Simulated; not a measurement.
# W2Fe2O8, LDA: a self-consistent calculation at fixed positions

Program: an electronic-structure code (development build), plane waves with its own PAW datasets. The cell matches entry 1568792 of the Crystallography Open Database, at 0.998 times its volume per atom.

## Input

Lengths are in Å, energies in eV and positions fractional. Keys for the starting density, mixing and convergence are left out.

```yaml
crystal:
  lattice:
    - [4.92909737, 0.0, 0.0]
    - [0.0, 5.71983205, 0.0]
    - [-0.00740396, 0.0, 4.94963061]
  atoms:
    - { symbol: W, position: [0.0, 0.17719, 0.25] }
    - { symbol: W, position: [0.0, 0.82281, 0.75] }
    - { symbol: Fe, position: [0.5, 0.32171, 0.75] }
    - { symbol: Fe, position: [0.5, 0.67829, 0.25] }
    - { symbol: O, position: [0.1518, 0.1974, 0.8882] }
    - { symbol: O, position: [0.8482, 0.1974, 0.6118] }
    - { symbol: O, position: [0.8482, 0.8026, 0.1118] }
    - { symbol: O, position: [0.1518, 0.8026, 0.3882] }
    - { symbol: O, position: [0.22834, 0.28754, 0.29937] }
    - { symbol: O, position: [0.77166, 0.28754, 0.20063] }
    - { symbol: O, position: [0.77166, 0.71246, 0.70063] }
    - { symbol: O, position: [0.22834, 0.71246, 0.79937] }
kpoints:
  mp_grid: { grid: [4, 3, 4], shift: [0.5, 0.0, 0.5] }
magnetization:
  spin_polarized: false
scf:
  occupations: { method: gaussian, width: 0.0125 }
  lower_state_search: "off"
hamiltonian:
  pseudopotentials: { kind: paw }
  xc: lda
basis:
  ecutwfc: 420
```

## Result

- Free energy: -33488.5848 eV per cell, -2790.7154 eV per atom (its zero depends on the PAW datasets)
- Energy extrapolated to zero smearing: -33488.5826 eV per cell
- Valence electrons: 108
- k-points at the start of the run: 16
- Spin: not polarised

Electrons near each atom are the smooth valence density's integral over a sphere (radii in Å: W 1.40, Fe 1.40, O 0.95). The spheres may overlap, only waves up to 11 Å⁻¹ are summed, and the values aren't ionic charges.

| Atom | Electrons |
|---|---|
| W 1 | 18.33 |
| W 2 | 18.33 |
| Fe 3 | 15.35 |
| Fe 4 | 15.35 |
| O 5 | 5.69 |
| O 6 | 5.69 |
| O 7 | 5.69 |
| O 8 | 5.69 |
| O 9 | 6.89 |
| O 10 | 6.89 |
| O 11 | 6.89 |
| O 12 | 6.89 |

Long-wave Fourier components of the smooth valence density, as the integral over the cell of the density times exp(-iG·r), in electrons:

| h k l | d, Å | Re | Im |
|---|---|---|---|
| 0 1 0 | 5.720 | -0.40 | 0.00 |
| 1 0 0 | 4.929 | 8.88 | 0.00 |
| 0 1 1 | 3.743 | 0.53 | 0.00 |
| 0 1 -1 | 3.743 | -0.53 | 0.00 |
| 1 1 0 | 3.734 | 22.0 | 0.00 |
| 1 -1 0 | 3.734 | 22.0 | 0.00 |
| 1 1 -1 | 2.982 | 24.2 | 0.00 |
| 1 -1 -1 | 2.982 | -24.2 | 0.00 |
| 1 1 1 | 2.979 | -34.6 | 0.00 |
| 1 -1 1 | 2.979 | 34.6 | 0.00 |
| 0 2 0 | 2.860 | -51.2 | 0.00 |
| 0 2 1 | 2.476 | -12.3 | 0.00 |
| 0 2 -1 | 2.476 | 12.3 | 0.00 |
| 0 0 2 | 2.475 | -42.0 | 0.00 |

This state isn't known to be the ground state. Spin polarisation was switched off, and a magnetic state may lie much lower.
